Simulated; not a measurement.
# YbCl2O2H4, PBE: a self-consistent calculation at fixed positions

Program: an electronic-structure code (development build), plane waves with its own PAW datasets. The cell is a known structure type with other elements put in, at an estimated volume. It was generated, and needn't be a real material.

## Input

Lengths are in Å, energies in eV and positions fractional. Keys for the starting density, mixing and convergence are left out.

```yaml
crystal:
  lattice:
    - [3.75955401, 4.35027596, 0.0]
    - [3.75955401, -4.35027596, 0.0]
    - [0.57828699, 0.0, -3.66773561]
  atoms:
    - { symbol: Yb, position: [0.0, 0.0, 0.0] }
    - { symbol: Cl, position: [0.2441, 0.2441, 0.4297] }
    - { symbol: Cl, position: [0.7559, 0.7559, 0.5703] }
    - { symbol: O, position: [0.2363, 0.7637, 0.0] }
    - { symbol: O, position: [0.7637, 0.2363, 0.0] }
    - { symbol: H, position: [0.390414, 0.770499, 0.852232] }
    - { symbol: H, position: [0.229501, 0.609586, 0.147768] }
    - { symbol: H, position: [0.609586, 0.229501, 0.147768] }
    - { symbol: H, position: [0.770499, 0.390414, 0.852232] }
kpoints:
  mp_grid: { grid: [3, 3, 5], shift: [0.0, 0.0, 0.5] }
magnetization:
  spin_polarized: true
scf:
  occupations: { method: fermi_dirac }
hamiltonian:
  pseudopotentials: { kind: paw }
  xc: pbe
basis:
  ecutwfc: 420
```

## Result

- Free energy: -17159.0890 eV per cell, -1906.5654 eV per atom (its zero depends on the PAW datasets)
- Energy extrapolated to zero smearing: -17159.0692 eV per cell
- Valence electrons: 54
- k-points at the start of the run: 16
- Spin: collinear, with every site's spin moment under 0.01 μB

Electrons near each atom are the smooth valence density's integral over a sphere (radii in Å: Yb 1.40, Cl 1.28, O 0.95, H 0.66). The spheres may overlap, only waves up to 11 Å⁻¹ are summed, and the values aren't ionic charges.

| Atom | Electrons |
|---|---|
| Yb 1 | 22.57 |
| Cl 2 | 6.31 |
| Cl 3 | 6.31 |
| O 4 | 6.05 |
| O 5 | 6.05 |
| H 6 | 0.99 |
| H 7 | 0.99 |
| H 8 | 0.99 |
| H 9 | 0.99 |

Long-wave Fourier components of the smooth valence density, as its integral over the cell times exp(-iG·r), in electrons:

| h k l | d, Å | Re | Im |
|---|---|---|---|
| 0 1 0 | 5.649 | 21.5 | 0.00 |
| 1 0 0 | 5.649 | 21.5 | 0.00 |
| 1 -1 0 | 4.350 | 17.4 | 0.00 |
| 1 1 0 | 3.714 | 20.8 | 0.00 |
| 0 0 1 | 3.668 | 21.6 | 0.00 |
| 0 1 1 | 3.257 | 13.8 | 0.00 |
| 1 0 1 | 3.257 | 13.8 | 0.00 |
| 0 1 -1 | 2.922 | 19.7 | 0.00 |
| 1 0 -1 | 2.922 | 19.7 | 0.00 |
| 1 1 1 | 2.840 | 32.1 | 0.00 |
| 0 2 0 | 2.825 | 0.20 | 0.00 |
| 2 0 0 | 2.825 | 0.20 | 0.00 |
| 1 -1 1 | 2.804 | 0.76 | 0.00 |
| 1 -1 -1 | 2.804 | 0.76 | 0.00 |

This state isn't known to be the ground state.
